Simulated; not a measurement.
# Ru4As8, a composed functional: a self-consistent calculation at fixed positions

Program: an electronic-structure code (development build), plane waves with its own PAW datasets. The cell is a known structure type with other elements put in, at an estimated volume. It was generated, and needn't be a real material.

## Input

Lengths are in Å, energies in eV and positions fractional. Keys for the starting density, mixing and convergence are left out.

```yaml
crystal:
  lattice:
    - [6.124654, 0.0, 0.0]
    - [0.0, 6.141648, 0.0]
    - [-2.453817, 0.0, 5.726024]
  atoms:
    - { symbol: Ru, position: [0.282, 0.0, 0.293] }
    - { symbol: Ru, position: [0.718, 0.5, 0.207] }
    - { symbol: Ru, position: [0.718, 0.0, 0.707] }
    - { symbol: Ru, position: [0.282, 0.5, 0.793] }
    - { symbol: As, position: [0.338, 0.366, 0.182] }
    - { symbol: As, position: [0.662, 0.866, 0.318] }
    - { symbol: As, position: [0.662, 0.634, 0.818] }
    - { symbol: As, position: [0.338, 0.134, 0.682] }
    - { symbol: As, position: [0.151, 0.625, 0.37] }
    - { symbol: As, position: [0.849, 0.125, 0.13] }
    - { symbol: As, position: [0.849, 0.375, 0.63] }
    - { symbol: As, position: [0.151, 0.875, 0.87] }
kpoints:
  mp_grid: { grid: [3, 3, 3], shift: [0.5, 0.5, 0.0] }
magnetization:
  spin_polarized: false
scf:
  occupations: { method: fermi_dirac }
  lower_state_search: "off"
hamiltonian:
  pseudopotentials: { kind: paw }
  xc: { exchange: rpbe, correlation: pbe }
basis:
  ecutwfc: 420
```

## Result

- Free energy: -62442.2952 eV per cell, -5203.5246 eV per atom (its zero depends on the PAW datasets)
- Energy extrapolated to zero smearing: -62442.1342 eV per cell
- Valence electrons: 184
- k-points at the start of the run: 10
- Spin: not polarised

Electrons near each atom are the smooth valence density's integral over a sphere (radii in Å: Ru 1.40, As 1.40). The spheres may overlap, only waves up to 11 Å⁻¹ are summed, and the values aren't ionic charges.

| Atom | Electrons |
|---|---|
| Ru 1 | 15.40 |
| Ru 2 | 15.40 |
| Ru 3 | 15.40 |
| Ru 4 | 15.40 |
| As 5 | 14.30 |
| As 6 | 14.30 |
| As 7 | 14.30 |
| As 8 | 14.30 |
| As 9 | 14.11 |
| As 10 | 14.11 |
| As 11 | 14.11 |
| As 12 | 14.11 |

Long-wave Fourier components of the smooth valence density, as the integral over the cell of the density times exp(-iG·r), in electrons:

| h k l | d, Å | Re | Im |
|---|---|---|---|
| 1 0 0 | 5.630 | -7.95 | 0.00 |
| 0 1 1 | 4.188 | -3.13 | 0.00 |
| 0 1 -1 | 4.188 | -3.13 | 0.00 |
| 1 1 0 | 4.150 | -2.86 | 0.00 |
| 1 -1 0 | 4.150 | 2.86 | 0.00 |
| 1 1 -1 | 3.949 | 23.5 | 0.00 |
| 1 -1 -1 | 3.949 | 23.5 | 0.00 |
| 1 0 -2 | 3.091 | -7.50 | 0.00 |
| 0 2 0 | 3.071 | 34.8 | 0.00 |
| 1 1 1 | 2.975 | 19.9 | 0.00 |
| 1 -1 1 | 2.975 | 19.9 | 0.00 |
| 0 0 2 | 2.863 | -59.7 | 0.00 |
| 2 0 0 | 2.815 | -63.0 | 0.00 |
| 1 1 -2 | 2.761 | 18.7 | 0.00 |

This state isn't known to be the ground state.
